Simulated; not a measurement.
# CeSn2Ni2, PBE: a self-consistent calculation at fixed positions

Program: an electronic-structure code (development build), plane waves with its own PAW datasets. The cell is strained, with displaced atoms. It was generated, and needn't be a real material.

## Input

Lengths are in Å, energies in eV and positions fractional. Keys for the starting density, mixing and convergence are left out.

```yaml
crystal:
  lattice:
    - [-0.044029, 4.498687, 0.026947]
    - [4.425983, -0.044029, 0.042907]
    - [2.141937, 2.196531, -5.150791]
  atoms:
    - { symbol: Ce, position: [0.932362, 0.993179, 0.030237], spin: 1, spin_axis: [-0.28509, -0.73411, -0.61629] }
    - { symbol: Sn, position: [0.385202, 0.382939, 0.254649] }
    - { symbol: Sn, position: [0.678194, 0.606154, 0.779596] }
    - { symbol: Ni, position: [0.71004, 0.269096, 0.480851], spin: 2, spin_axis: [0.91147, 0.39996, -0.09626] }
    - { symbol: Ni, position: [0.257327, 0.715285, 0.510675], spin: 2, spin_axis: [-0.43085, -0.59143, -0.68161] }
kpoints:
  mp_grid: { grid: [4, 5, 4], shift: [0.0, 0.5, 0.5] }
magnetization:
  noncollinear: true
  spin_orbit: false
scf:
  occupations: { method: fermi_dirac }
hamiltonian:
  pseudopotentials: { kind: paw }
  xc: pbe
basis:
  ecutwfc: 420
```

## Result

- Free energy: -30304.0260 eV per cell, -6060.8052 eV per atom (its zero depends on the PAW datasets)
- Energy extrapolated to zero smearing: -30303.8902 eV per cell
- Valence electrons: 76
- k-points at the start of the run: 80
- Spin: spinor wavefunctions
- Total spin moment of the cell: about (-0.3, -0.5, -0.3) μB

Electrons near each atom are the smooth valence density's integral over a sphere (radii in Å: Ce 1.40, Sn 1.40, Ni 1.38). The spheres may overlap, only waves up to 11 Å⁻¹ are summed, and the values aren't ionic charges. The spin moments are the program's own, under a smooth weight round each atom that overlaps its neighbours', so an atom can show some of a neighbour's spin and they needn't add up to the total.

| Atom | Electrons | Spin moment (x, y, z), μB |
|---|---|---|
| Ce 1 | 9.33 | -0.24, -0.42, -0.29 |
| Sn 2 | 12.69 | 0.00, 0.00, 0.00 |
| Sn 3 | 12.56 | 0.00, 0.00, 0.00 |
| Ni 4 | 17.62 | 0.01, 0.01, 0.01 |
| Ni 5 | 17.61 | 0.00, 0.00, 0.00 |

Long-wave Fourier components of the smooth valence density, as the integral over the cell of the density times exp(-iG·r), in electrons:

| h k l | d, Å | Re | Im |
|---|---|---|---|
| 0 0 1 | 5.185 | -22.4 | -2.66 |
| 1 0 0 | 4.145 | -10.4 | 4.92 |
| 1 0 1 | 4.108 | -2.31 | 7.80 |
| 0 1 0 | 4.098 | -13.9 | -0.49 |
| 0 1 1 | 4.042 | -5.16 | 0.21 |
| 1 -1 0 | 3.186 | -5.72 | -3.44 |
| 1 1 1 | 3.123 | -6.56 | -8.13 |
| 1 0 -1 | 2.757 | 15.8 | 1.34 |
| 0 1 -1 | 2.750 | 19.2 | 2.27 |
| 1 0 2 | 2.725 | 1.75 | -4.01 |
| 1 -1 1 | 2.721 | 31.5 | 1.19 |
| 1 -1 -1 | 2.708 | 26.2 | 2.97 |
| 1 1 0 | 2.702 | 28.0 | 5.73 |
| 0 1 2 | 2.699 | 13.5 | -2.92 |

This state isn't known to be the ground state. An open f shell has many self-consistent states, and a run often ends in a higher one.
